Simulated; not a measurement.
# Rh2Cl2Se2, PBEsol +U with spin-orbit coupling: a self-consistent calculation at fixed positions

Program: an electronic-structure code (development build), plane waves with its own PAW datasets. The cell is a known structure type with other elements put in, at an estimated volume. It was generated, and needn't be a real material.

## Input

Lengths are in Å, energies in eV and positions fractional. Keys for the starting density, mixing and convergence are left out.

```yaml
crystal:
  lattice:
    - [4.226963, 0.0, 0.0]
    - [0.0, 3.769693, 0.0]
    - [0.0, 0.0, 8.955809]
  atoms:
    - { symbol: Rh, position: [0.0, 0.5, 0.122], spin: 1, spin_axis: [0.0, 0.0, 1.0] }
    - { symbol: Rh, position: [0.5, 0.0, 0.878], spin: 1, spin_axis: [0.0, 0.0, 1.0] }
    - { symbol: Cl, position: [0.0, 0.0, 0.32] }
    - { symbol: Cl, position: [0.5, 0.5, 0.68] }
    - { symbol: Se, position: [0.0, 0.0, 0.935] }
    - { symbol: Se, position: [0.5, 0.5, 0.065] }
kpoints:
  mp_grid: { grid: [4, 5, 2], shift: [0.5, 0.5, 0.5] }
magnetization:
  noncollinear: true
  spin_orbit: true
scf:
  occupations: { method: fermi_dirac }
hamiltonian:
  pseudopotentials: { kind: paw_fr }
  xc: pbesol
  hubbard:
    projectors: all-electron-ortho-atomic
    sites: [{ species: Rh, l: d, u_eff: 2.28 }]
basis:
  ecutwfc: 420
```

## Result

- Free energy: -25649.1891 eV per cell, -4274.8649 eV per atom (its zero depends on the PAW datasets)
- Energy extrapolated to zero smearing: -25649.1870 eV per cell
- Valence electrons: 80
- k-points at the start of the run: 6
- Spin: spinor wavefunctions, with every site's spin moment under 0.01 μB

Electrons near each atom are the smooth valence density's integral over a sphere (radii in Å: Rh 1.40, Cl 1.28, Se 1.40). The spheres may overlap, only waves up to 11 Å⁻¹ are summed, and the values aren't ionic charges.

| Atom | Electrons |
|---|---|
| Rh 1 | 16.78 |
| Rh 2 | 16.78 |
| Cl 3 | 6.10 |
| Cl 4 | 6.10 |
| Se 5 | 15.70 |
| Se 6 | 15.70 |

Eigenvalues of the Hubbard occupation matrices (spin and orbital together):

- Rh 1 4d: 0.62 0.62 0.65 0.65 0.92 0.92 0.95 0.95 0.97 0.97
- Rh 2 4d: 0.62 0.62 0.65 0.65 0.92 0.92 0.95 0.95 0.97 0.97

Long-wave Fourier components of the smooth valence density, as its integral over the cell times exp(-iG·r), in electrons:

| h k l | d, Å | Re | Im |
|---|---|---|---|
| 0 0 1 | 8.956 | 45.3 | 0.00 |
| 0 0 2 | 4.478 | 12.6 | 0.00 |
| 1 0 1 | 3.823 | 0.00 | -15.8 |
| 1 0 -1 | 3.823 | 0.00 | 15.8 |
| 0 1 1 | 3.474 | 0.00 | 18.2 |
| 0 1 -1 | 3.474 | 0.00 | -18.2 |
| 1 0 2 | 3.074 | 0.00 | -0.44 |
| 1 0 -2 | 3.074 | 0.00 | 0.44 |
| 0 0 3 | 2.985 | 0.04 | 0.00 |
| 0 1 2 | 2.884 | 0.00 | 41.1 |
| 0 1 -2 | 2.884 | 0.00 | -41.1 |
| 1 1 0 | 2.813 | 6.79 | 0.00 |
| 1 -1 0 | 2.813 | 6.79 | 0.00 |
| 1 1 1 | 2.684 | 2.04 | 0.00 |

This state isn't known to be the ground state.
